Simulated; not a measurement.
# Pd4Ce8, PBE: a self-consistent calculation at fixed positions

Program: an electronic-structure code (development build), plane waves with its own PAW datasets. The cell is disordered. It was generated, and needn't be a real material.

## Input

Lengths are in Å, energies in eV and positions fractional. Keys for the starting density, mixing and convergence are left out.

```yaml
crystal:
  lattice:
    - [7.984544, -1.088313, 0.52421]
    - [-0.623685, 6.655489, 0.385023]
    - [0.395114, 0.588045, 7.043284]
  atoms:
    - { symbol: Pd, position: [0.756998, 0.781596, 0.850905] }
    - { symbol: Pd, position: [0.047469, 0.404191, 0.379372] }
    - { symbol: Pd, position: [0.95365, 0.018942, 0.548592] }
    - { symbol: Pd, position: [0.111862, 0.721425, 0.565484] }
    - { symbol: Ce, position: [0.394891, 0.679994, 0.276174] }
    - { symbol: Ce, position: [0.470476, 0.912376, 0.665995] }
    - { symbol: Ce, position: [0.089971, 0.69708, 0.994441] }
    - { symbol: Ce, position: [0.27661, 0.273997, 0.816392] }
    - { symbol: Ce, position: [0.78528, 0.99161, 0.199401] }
    - { symbol: Ce, position: [0.681015, 0.413832, 0.395211] }
    - { symbol: Ce, position: [0.307297, 0.148886, 0.288128] }
    - { symbol: Ce, position: [0.866079, 0.324628, 0.787545] }
kpoints:
  mp_grid: { grid: [3, 3, 3], shift: [0.0, 0.0, 0.5] }
magnetization:
  spin_polarized: false
scf:
  occupations: { method: fermi_dirac }
  lower_state_search: "off"
hamiltonian:
  pseudopotentials: { kind: paw }
  xc: pbe
basis:
  ecutwfc: 420
```

## Result

- Free energy: -80496.3247 eV per cell, -6708.0271 eV per atom (its zero depends on the PAW datasets)
- Energy extrapolated to zero smearing: -80495.3724 eV per cell
- Valence electrons: 168
- k-points at the start of the run: 14
- Spin: not polarised

Electrons near each atom are the smooth valence density's integral over a sphere (radii in Å: Pd 1.40, Ce 1.40). The spheres may overlap, only waves up to 11 Å⁻¹ are summed, and the values aren't ionic charges.

| Atom | Electrons |
|---|---|
| Pd 1 | 17.16 |
| Pd 2 | 17.36 |
| Pd 3 | 17.32 |
| Pd 4 | 17.30 |
| Ce 5 | 9.46 |
| Ce 6 | 9.35 |
| Ce 7 | 9.35 |
| Ce 8 | 9.30 |
| Ce 9 | 9.35 |
| Ce 10 | 9.38 |
| Ce 11 | 9.39 |
| Ce 12 | 9.40 |

Long-wave Fourier components of the smooth valence density, as its integral over the cell times exp(-iG·r), in electrons:

| h k l | d, Å | Re | Im |
|---|---|---|---|
| 1 0 0 | 7.792 | 35.7 | -0.60 |
| 0 0 1 | 6.942 | -30.6 | 6.29 |
| 0 1 0 | 6.440 | 5.28 | 13.5 |
| 1 -1 0 | 5.680 | -2.57 | 11.9 |
| 1 0 1 | 5.597 | -28.4 | 18.2 |
| 0 1 1 | 5.162 | -15.4 | 18.8 |
| 1 0 -1 | 4.849 | -8.01 | 4.55 |
| 1 -1 -1 | 4.485 | 4.79 | -8.44 |
| 1 1 0 | 4.465 | -7.75 | 9.71 |
| 0 1 -1 | 4.377 | 13.0 | -3.75 |
| 1 -1 1 | 4.312 | 19.7 | 6.09 |
| 1 1 1 | 4.142 | -23.8 | -0.86 |
| 2 0 0 | 3.896 | 0.11 | 0.90 |
| 2 -1 0 | 3.758 | -17.0 | 23.6 |

This state isn't known to be the ground state.
